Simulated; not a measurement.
# EuF3Rb, LDA +U with spin-orbit coupling: a self-consistent calculation at fixed positions

Program: an electronic-structure code (development build), plane waves with its own PAW datasets. The cell is a known structure type with other elements put in, at an estimated volume. It was generated, and needn't be a real material.

## Input

Lengths are in Å, energies in eV and positions fractional. Keys for the starting density, mixing and convergence are left out.

```yaml
crystal:
  lattice:
    - [5.03824413, 0.0, 0.0]
    - [0.0, 5.03824413, 0.0]
    - [0.0, 0.0, 5.03824413]
  atoms:
    - { symbol: Eu, position: [0.0, 0.0, 0.0] }
    - { symbol: F, position: [0.5, 0.0, 0.0] }
    - { symbol: F, position: [0.0, 0.5, 0.0] }
    - { symbol: F, position: [0.0, 0.0, 0.5] }
    - { symbol: Rb, position: [0.5, 0.5, 0.5] }
kpoints:
  mp_grid: { grid: [4, 4, 4], shift: [0.0, 0.0, 0.0] }
magnetization:
  noncollinear: true
  spin_orbit: true
scf:
  occupations: { method: fermi_dirac }
hamiltonian:
  pseudopotentials: { kind: paw_fr }
  xc: lda
  hubbard:
    projectors: all-electron-ortho-atomic
    sites: [{ species: Eu, l: f, u_eff: 2.94 }]
basis:
  ecutwfc: 420
```

## Result

- Free energy: -14127.8896 eV per cell, -2825.5779 eV per atom (its zero depends on the PAW datasets)
- Energy extrapolated to zero smearing: -14127.8137 eV per cell
- Valence electrons: 47
- k-points at the start of the run: 36 (the crystal's symmetry wasn't imposed)
- Spin: spinor wavefunctions, with every site's spin moment under 0.01 μB

Electrons near each atom are the smooth valence density's integral over a sphere (radii in Å: Eu 1.40, F 0.96, Rb 1.40). The spheres may overlap, only waves up to 11 Å⁻¹ are summed, and the values aren't ionic charges.

| Atom | Electrons |
|---|---|
| Eu 1 | 14.60 |
| F 2 | 6.63 |
| F 3 | 6.63 |
| F 4 | 6.63 |
| Rb 5 | 7.41 |

Eigenvalues of the Hubbard occupation matrices (spin and orbital together):

- Eu 1 4f: 0.00 0.00 0.00 0.00 0.00 0.00 0.32 0.32 1.00 1.00 1.00 1.00 1.00 1.00

Long-wave Fourier components of the smooth valence density, as its integral over the cell times exp(-iG·r), in electrons:

| h k l | d, Å | Re | Im |
|---|---|---|---|
| 0 0 1 | 5.038 | 13.3 | 0.00 |
| 0 1 0 | 5.038 | 13.3 | 0.00 |
| 1 0 0 | 5.038 | 13.3 | 0.00 |
| 0 1 1 | 3.563 | 10.0 | 0.00 |
| 0 1 -1 | 3.563 | 10.0 | 0.00 |
| 1 0 1 | 3.563 | 10.0 | 0.00 |
| 1 0 -1 | 3.563 | 10.0 | 0.00 |
| 1 1 0 | 3.563 | 10.0 | 0.00 |
| 1 -1 0 | 3.563 | 10.0 | 0.00 |
| 1 1 1 | 2.909 | -10.8 | 0.00 |
| 1 1 -1 | 2.909 | -10.8 | 0.00 |
| 1 -1 1 | 2.909 | -10.8 | 0.00 |
| 1 -1 -1 | 2.909 | -10.8 | 0.00 |
| 0 0 2 | 2.519 | 26.2 | 0.00 |

A later search on this cell and these settings reached a lower state, so the state above isn't the ground state.
